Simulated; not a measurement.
# CMg3In, PBE with spin-orbit coupling: a self-consistent calculation at fixed positions

Program: an electronic-structure code (development build), plane waves with its own PAW datasets. The cell is a known structure type with other elements put in, then strained and with its atoms displaced. It was generated, and needn't be a real material.

## Input

Lengths are in Å, energies in eV and positions fractional. Keys for the starting density, mixing and convergence are left out.

```yaml
crystal:
  lattice:
    - [4.371939, 0.003633, -0.004389]
    - [0.003633, 4.375905, 0.007737]
    - [-0.004389, 0.007737, 4.274625]
  atoms:
    - { symbol: C, position: [0.406573, 0.440493, 0.442711] }
    - { symbol: Mg, position: [0.514132, 0.507702, 0.030431] }
    - { symbol: Mg, position: [0.962029, 0.446564, 0.482633] }
    - { symbol: Mg, position: [0.465735, 0.022516, 0.49191] }
    - { symbol: In, position: [0.981876, 0.98717, 0.972008] }
kpoints:
  mp_grid: { grid: [4, 4, 4], shift: [0.0, 0.0, 0.5] }
magnetization:
  noncollinear: true
  spin_orbit: true
scf:
  occupations: { method: cold, width: 0.1272 }
hamiltonian:
  pseudopotentials: { kind: paw_fr }
  xc: pbe
basis:
  ecutwfc: 420
```

## Result

- Free energy: -11619.4758 eV per cell, -2323.8952 eV per atom (its zero depends on the PAW datasets)
- Energy extrapolated to zero smearing: -11619.4752 eV per cell
- Valence electrons: 47
- k-points at the start of the run: 32
- Spin: spinor wavefunctions, with every site's spin moment under 0.01 μB

Electrons near each atom are the smooth valence density's integral over a sphere (radii in Å: C 1.06, Mg 1.40, In 1.40). The spheres may overlap, only waves up to 11 Å⁻¹ are summed, and the values aren't ionic charges.

| Atom | Electrons |
|---|---|
| C 1 | 3.86 |
| Mg 2 | 9.49 |
| Mg 3 | 9.38 |
| Mg 4 | 9.47 |
| In 5 | 11.58 |

Long-wave Fourier components of the smooth valence density, as its integral over the cell times exp(-iG·r), in electrons:

| h k l | d, Å | Re | Im |
|---|---|---|---|
| 0 1 0 | 4.376 | -1.17 | -3.93 |
| 1 0 0 | 4.372 | -1.25 | 0.18 |
| 0 0 1 | 4.275 | -1.78 | -2.34 |
| 1 1 0 | 3.095 | 3.01 | -1.75 |
| 1 -1 0 | 3.090 | 3.58 | -1.30 |
| 0 1 1 | 3.063 | 1.72 | 9.20 |
| 1 0 -1 | 3.059 | 3.04 | -0.39 |
| 1 0 1 | 3.053 | 2.15 | 5.78 |
| 0 1 -1 | 3.052 | 3.09 | 1.27 |
| 1 -1 -1 | 2.509 | 23.3 | 1.04 |
| 1 1 1 | 2.508 | 23.1 | 3.13 |
| 1 1 -1 | 2.506 | 23.5 | 2.43 |
| 1 -1 1 | 2.500 | 23.3 | 1.39 |
| 0 2 0 | 2.188 | 22.9 | 3.41 |

This state isn't known to be the ground state.
